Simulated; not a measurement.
# TlCs2F6Bi, r2SCAN: a self-consistent calculation at fixed positions

Program: an electronic-structure code (development build), plane waves with its own PAW datasets. The cell matches entry 1525834 of the Crystallography Open Database, at 0.986 times its volume per atom.

## Input

Lengths are in Å, energies in eV and positions fractional. Keys for the starting density, mixing and convergence are left out.

```yaml
crystal:
  lattice:
    - [0.0, 4.841213, 4.841213]
    - [4.841213, 0.0, 4.841213]
    - [4.841213, 4.841213, 0.0]
  atoms:
    - { symbol: Tl, position: [0.5, 0.5, 0.5] }
    - { symbol: Cs, position: [0.25, 0.25, 0.25] }
    - { symbol: Cs, position: [0.75, 0.75, 0.75] }
    - { symbol: F, position: [0.77, 0.23, 0.23] }
    - { symbol: F, position: [0.23, 0.77, 0.23] }
    - { symbol: F, position: [0.23, 0.77, 0.77] }
    - { symbol: F, position: [0.77, 0.23, 0.77] }
    - { symbol: F, position: [0.23, 0.23, 0.77] }
    - { symbol: F, position: [0.77, 0.77, 0.23] }
    - { symbol: Bi, position: [0.0, 0.0, 0.0] }
kpoints:
  mp_grid: { grid: [3, 3, 3], shift: [0.0, 0.0, 0.0] }
magnetization:
  spin_polarized: false
scf:
  occupations: { method: fermi_dirac }
  lower_state_search: "off"
hamiltonian:
  pseudopotentials: { kind: paw }
  xc: r2scan
basis:
  ecutwfc: 500
```

## Result

- Free energy: -40108.6284 eV per cell, -4010.8628 eV per atom (its zero depends on the PAW datasets)
- Energy extrapolated to zero smearing: -40108.6284 eV per cell
- Valence electrons: 88
- k-points at the start of the run: 4
- Spin: not polarised

Electrons near each atom are the smooth valence density's integral over a sphere (radii in Å: Tl 1.40, Cs 1.40, F 0.96, Bi 1.40). The spheres may overlap, only waves up to 11 Å⁻¹ are summed, and the values aren't ionic charges.

| Atom | Electrons |
|---|---|
| Tl 1 | 11.18 |
| Cs 2 | 6.66 |
| Cs 3 | 6.66 |
| F 4 | 6.71 |
| F 5 | 6.71 |
| F 6 | 6.71 |
| F 7 | 6.71 |
| F 8 | 6.71 |
| F 9 | 6.71 |
| Bi 10 | 12.68 |

Long-wave Fourier components of the smooth valence density, as its integral over the cell times exp(-iG·r), in electrons:

| h k l | d, Å | Re | Im |
|---|---|---|---|
| 0 0 1 | 5.590 | 6.32 | 0.00 |
| 0 1 0 | 5.590 | 6.32 | 0.00 |
| 1 0 0 | 5.590 | 6.32 | 0.00 |
| 1 1 1 | 5.590 | 6.32 | 0.00 |
| 0 1 1 | 4.841 | 23.2 | 0.00 |
| 1 0 1 | 4.841 | 23.2 | 0.00 |
| 1 1 0 | 4.841 | 23.2 | 0.00 |
| 0 1 -1 | 3.423 | 13.2 | 0.00 |
| 1 0 -1 | 3.423 | 13.2 | 0.00 |
| 1 1 2 | 3.423 | 13.2 | 0.00 |
| 1 2 1 | 3.423 | 13.2 | 0.00 |
| 1 -1 0 | 3.423 | 13.2 | 0.00 |
| 2 1 1 | 3.423 | 13.2 | 0.00 |
| 0 1 2 | 2.919 | -0.43 | 0.00 |

This state isn't known to be the ground state.
